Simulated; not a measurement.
# CrF6, r2SCAN: a self-consistent calculation at fixed positions

Program: an electronic-structure code (development build), plane waves with its own PAW datasets. The cell is a crystal's, with a point defect. It was generated, and needn't be a real material.

## Input

Lengths are in Å, energies in eV and positions fractional. Keys for the starting density, mixing and convergence are left out.

```yaml
crystal:
  lattice:
    - [5.12621, -0.018175, 0.004272]
    - [-2.578845, 4.460986, -0.023154]
    - [0.01417, -2.988814, 4.449583]
  atoms:
    - { symbol: Cr, position: [0.998456, 0.992562, 0.00227] }
    - { symbol: F, position: [0.238667, 0.892739, 0.772664] }
    - { symbol: F, position: [0.867246, 0.107773, 0.750107] }
    - { symbol: F, position: [0.682517, 0.554397, 0.778977] }
    - { symbol: F, position: [0.744622, 0.091716, 0.20548] }
    - { symbol: F, position: [0.135215, 0.894585, 0.254066] }
    - { symbol: F, position: [0.361029, 0.516044, 0.248029] }
kpoints:
  mp_grid: { grid: [4, 5, 4], shift: [0.5, 0.5, 0.5] }
magnetization:
  spin_polarized: false
scf:
  occupations: { method: fermi_dirac }
  lower_state_search: "off"
hamiltonian:
  pseudopotentials: { kind: paw }
  xc: r2scan
total_charge: 1
basis:
  ecutwfc: 500
```

## Result

- Free energy: -8234.7861 eV per cell, -1176.3980 eV per atom (its zero depends on the PAW datasets)
- Energy extrapolated to zero smearing: -8234.6550 eV per cell
- Valence electrons: 55
- k-points at the start of the run: 40
- Spin: not polarised

Electrons near each atom are the smooth valence density's integral over a sphere (radii in Å: Cr 1.40, F 0.96). The spheres may overlap, only waves up to 11 Å⁻¹ are summed, and the values aren't ionic charges.

| Atom | Electrons |
|---|---|
| Cr 1 | 14.80 |
| F 2 | 6.51 |
| F 3 | 6.44 |
| F 4 | 6.58 |
| F 5 | 6.52 |
| F 6 | 6.47 |
| F 7 | 6.43 |

Long-wave Fourier components of the smooth valence density, as its integral over the cell times exp(-iG·r), in electrons:

| h k l | d, Å | Re | Im |
|---|---|---|---|
| 0 0 1 | 4.435 | 14.4 | -0.09 |
| 0 1 -1 | 4.234 | 12.2 | 0.38 |
| 1 -1 0 | 4.218 | 12.0 | 0.23 |
| 1 0 0 | 4.198 | 12.5 | 0.93 |
| 1 -1 1 | 3.713 | 16.0 | 0.21 |
| 1 0 -1 | 3.692 | 16.4 | -0.01 |
| 0 1 0 | 3.684 | 17.3 | 3.44 |
| 0 1 -2 | 2.677 | 5.58 | 0.40 |
| 1 -1 -1 | 2.658 | 2.04 | -0.68 |
| 1 0 1 | 2.656 | 1.80 | 3.29 |
| 1 -2 1 | 2.576 | -5.81 | -2.36 |
| 2 -1 0 | 2.563 | -3.73 | -0.78 |
| 1 1 -1 | 2.561 | -4.76 | 2.66 |
| 1 -1 2 | 2.291 | 10.4 | 0.98 |

This state isn't known to be the ground state.
